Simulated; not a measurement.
# Si2Zn4TlSc3B, PBE: a self-consistent calculation at fixed positions

Program: an electronic-structure code (development build), plane waves with its own PAW datasets. The cell is a stack of two films. It was generated, and needn't be a real material.

## Input

Lengths are in Å, energies in eV and positions fractional. Keys for the starting density, mixing and convergence are left out.

```yaml
crystal:
  lattice:
    - [4.433936, 0.023778, -0.038982]
    - [0.023778, 4.276685, 0.06522]
    - [-0.097901, 0.163797, 10.589171]
  atoms:
    - { symbol: Si, position: [0.927831, 0.82651, 0.199678] }
    - { symbol: Si, position: [0.447688, 0.315652, 0.467714] }
    - { symbol: Zn, position: [0.92811, 0.320999, 0.072506] }
    - { symbol: Zn, position: [0.430142, 0.827258, 0.332276] }
    - { symbol: Zn, position: [0.445509, 0.821031, 0.062284] }
    - { symbol: Zn, position: [0.943044, 0.308461, 0.334126] }
    - { symbol: Tl, position: [0.649592, 0.942459, 0.854182] }
    - { symbol: Sc, position: [0.165008, 0.946155, 0.645311] }
    - { symbol: Sc, position: [0.153829, 0.44647, 0.85667] }
    - { symbol: Sc, position: [0.655105, 0.455464, 0.642153] }
    - { symbol: B, position: [0.155332, 0.440753, 0.638718] }
kpoints:
  mp_grid: { grid: [4, 4, 2], shift: [0.5, 0.5, 0.0] }
magnetization:
  spin_polarized: false
scf:
  occupations: { method: fermi_dirac }
  lower_state_search: "off"
hamiltonian:
  pseudopotentials: { kind: paw }
  xc: pbe
basis:
  ecutwfc: 420
```

## Result

- Free energy: -32552.2415 eV per cell, -2959.2947 eV per atom (its zero depends on the PAW datasets)
- Energy extrapolated to zero smearing: -32552.1488 eV per cell
- Valence electrons: 105
- k-points at the start of the run: 16
- Spin: not polarised

Electrons near each atom are the smooth valence density's integral over a sphere (radii in Å: Si 1.40, Zn 1.40, Tl 1.40, Sc 1.40, B 1.15). The spheres may overlap, only waves up to 11 Å⁻¹ are summed, and the values aren't ionic charges.

| Atom | Electrons |
|---|---|
| Si 1 | 3.38 |
| Si 2 | 3.66 |
| Zn 3 | 11.29 |
| Zn 4 | 11.22 |
| Zn 5 | 11.28 |
| Zn 6 | 11.24 |
| Tl 7 | 11.55 |
| Sc 8 | 9.93 |
| Sc 9 | 9.65 |
| Sc 10 | 10.15 |
| B 11 | 3.12 |

Long-wave Fourier components of the smooth valence density, as its integral over the cell times exp(-iG·r), in electrons:

| h k l | d, Å | Re | Im |
|---|---|---|---|
| 0 0 1 | 10.584 | 6.32 | 2.70 |
| 0 0 2 | 5.292 | -5.69 | 0.86 |
| 1 0 0 | 4.433 | -0.38 | -0.71 |
| 0 1 0 | 4.275 | -0.02 | -0.39 |
| 1 0 -1 | 4.116 | -0.82 | 5.71 |
| 1 0 1 | 4.063 | 2.39 | 1.62 |
| 0 1 1 | 4.007 | 2.97 | 1.46 |
| 0 1 -1 | 3.922 | 2.52 | 5.52 |
| 0 0 3 | 3.528 | 21.9 | -4.30 |
| 1 0 -2 | 3.429 | -3.28 | 2.63 |
| 0 1 2 | 3.377 | -1.33 | 1.40 |
| 1 0 2 | 3.368 | -3.48 | -2.48 |
| 0 1 -2 | 3.276 | -1.65 | -4.58 |
| 1 1 0 | 3.095 | -3.71 | -31.6 |

This state isn't known to be the ground state.
